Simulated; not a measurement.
# SiMg2O4, Hartree-Fock: a self-consistent calculation at fixed positions

Program: an electronic-structure code (development build), plane waves with its own PAW datasets. The cell is strained, with displaced atoms. It was generated, and needn't be a real material.

## Input

Lengths are in Å, energies in eV and positions fractional. Keys for the starting density, mixing and convergence are left out.

```yaml
crystal:
  lattice:
    - [0.016721, 3.608544, -0.037409]
    - [3.466272, 0.016721, -0.034636]
    - [1.793056, 1.86832, -5.250471]
  atoms:
    - { symbol: Si, position: [0.018723, 0.99815, 0.020751] }
    - { symbol: Mg, position: [0.36509, 0.338995, 0.246104] }
    - { symbol: Mg, position: [0.636451, 0.646317, 0.748387] }
    - { symbol: O, position: [0.525217, 0.057299, 0.987926] }
    - { symbol: O, position: [0.019929, 0.502413, 0.006081] }
    - { symbol: O, position: [0.153064, 0.149661, 0.661208] }
    - { symbol: O, position: [0.820701, 0.800709, 0.360337] }
kpoints:
  mp_grid: { grid: [3, 4, 2], shift: [0, 0, 0] }
magnetization:
  spin_polarized: false
scf:
  occupations: { method: cold, width: 0.0971 }
hamiltonian:
  pseudopotentials: { kind: paw }
  xc: hf
basis:
  ecutwfc: 420
```

## Result

The hybrid ran on the mesh above. Its free energy and density were then corrected to a 5×6×4 mesh, by adding the change that a PBE run showed between the two meshes.

- Free energy: -6695.5173 eV per cell, -956.5025 eV per atom (its zero depends on the PAW datasets)
- Valence electrons: 48
- k-points at the start of the run: 14
- Spin: not polarised

Electrons near each atom are the smooth valence density's integral over a sphere (radii in Å: Si 1.40, Mg 1.40, O 0.95). The spheres may overlap, only waves up to 11 Å⁻¹ are summed, and the values aren't ionic charges.

| Atom | Electrons |
|---|---|
| Si 1 | 6.37 |
| Mg 2 | 9.27 |
| Mg 3 | 9.28 |
| O 4 | 6.09 |
| O 5 | 6.13 |
| O 6 | 5.85 |
| O 7 | 5.89 |

Long-wave Fourier components of the smooth valence density, as the integral over the cell of the density times exp(-iG·r), in electrons:

| h k l | d, Å | Re | Im |
|---|---|---|---|
| 0 0 1 | 5.213 | 6.77 | 0.43 |
| 1 0 1 | 3.432 | -6.04 | -0.79 |
| 1 0 0 | 3.388 | -3.51 | 0.44 |
| 0 1 1 | 3.308 | -6.73 | -1.64 |
| 0 1 0 | 3.269 | -3.07 | -1.37 |
| 0 0 2 | 2.606 | -7.11 | 0.01 |
| 1 0 2 | 2.530 | 0.70 | -0.34 |
| 1 1 1 | 2.511 | 13.3 | 4.51 |
| 1 -1 0 | 2.488 | 13.3 | -1.71 |
| 0 1 2 | 2.478 | -0.51 | -0.20 |
| 1 0 -1 | 2.477 | 2.25 | -0.82 |
| 0 1 -1 | 2.430 | 2.89 | -3.13 |
| 1 1 2 | 2.288 | -8.20 | 1.87 |
| 1 -1 1 | 2.246 | -12.6 | 0.13 |

This state isn't known to be the ground state.
